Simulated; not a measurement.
# F6Rh2MnK, PBE: a self-consistent calculation at fixed positions

Program: an electronic-structure code (development build), plane waves with its own PAW datasets. The cell is a known structure type with other elements put in, then strained and with its atoms displaced. It was generated, and needn't be a real material.

## Input

Lengths are in Å, energies in eV and positions fractional. Keys for the starting density, mixing and convergence are left out.

```yaml
crystal:
  lattice:
    - [0.000146, 5.250153, 0.016428]
    - [5.283963, 0.000146, -0.008673]
    - [2.648412, 2.613107, -3.861205]
  atoms:
    - { symbol: F, position: [0.217658, 0.213032, 0.564578] }
    - { symbol: F, position: [0.786843, 0.779335, 0.435868] }
    - { symbol: F, position: [0.206247, 0.218011, 0.999324] }
    - { symbol: F, position: [0.210446, 0.788744, 0.998903] }
    - { symbol: F, position: [0.79312, 0.793904, 0.993094] }
    - { symbol: F, position: [0.791053, 0.211585, 0.997999] }
    - { symbol: Rh, position: [0.250735, 0.748364, 0.505061] }
    - { symbol: Rh, position: [0.750844, 0.254748, 0.501066] }
    - { symbol: Mn, position: [0.997889, 0.998275, 0.998676] }
    - { symbol: K, position: [0.503991, 0.499471, 0.001354] }
kpoints:
  mp_grid: { grid: [4, 4, 5], shift: [0.0, 0.0, 0.0] }
magnetization:
  spin_polarized: false
scf:
  occupations: { method: fermi_dirac }
  lower_state_search: "off"
hamiltonian:
  pseudopotentials: { kind: paw }
  xc: pbe
basis:
  ecutwfc: 420
```

## Result

- Free energy: -23078.2065 eV per cell, -2307.8206 eV per atom (its zero depends on the PAW datasets)
- Energy extrapolated to zero smearing: -23077.9467 eV per cell
- Valence electrons: 100
- k-points at the start of the run: 42
- Spin: not polarised

Electrons near each atom are the smooth valence density's integral over a sphere (radii in Å: F 0.96, Rh 1.40, Mn 1.40, K 1.40). The spheres may overlap, only waves up to 11 Å⁻¹ are summed, and the values aren't ionic charges.

| Atom | Electrons |
|---|---|
| F 1 | 6.84 |
| F 2 | 6.83 |
| F 3 | 6.92 |
| F 4 | 6.95 |
| F 5 | 6.99 |
| F 6 | 6.97 |
| Rh 7 | 15.80 |
| Rh 8 | 15.80 |
| Mn 9 | 21.92 |
| K 10 | 8.48 |

Long-wave Fourier components of the smooth valence density, as its integral over the cell times exp(-iG·r), in electrons:

| h k l | d, Å | Re | Im |
|---|---|---|---|
| 0 1 1 | 4.369 | 13.8 | 0.29 |
| 1 0 0 | 4.356 | 14.6 | 0.27 |
| 0 1 0 | 4.356 | 13.4 | 0.05 |
| 1 0 1 | 4.330 | 14.3 | 0.52 |
| 0 0 1 | 3.865 | 5.38 | 0.95 |
| 1 1 1 | 3.724 | 5.88 | 1.30 |
| 1 -1 0 | 3.724 | 5.88 | -0.21 |
| 1 -1 -1 | 2.691 | 25.6 | 0.95 |
| 1 1 0 | 2.685 | 25.7 | 0.01 |
| 1 1 2 | 2.679 | 25.3 | -0.87 |
| 1 -1 1 | 2.673 | 25.4 | 0.61 |
| 0 2 1 | 2.642 | 25.3 | 0.38 |
| 2 0 1 | 2.625 | 25.6 | -1.04 |
| 0 1 2 | 2.319 | 3.76 | 0.23 |

This state isn't known to be the ground state.
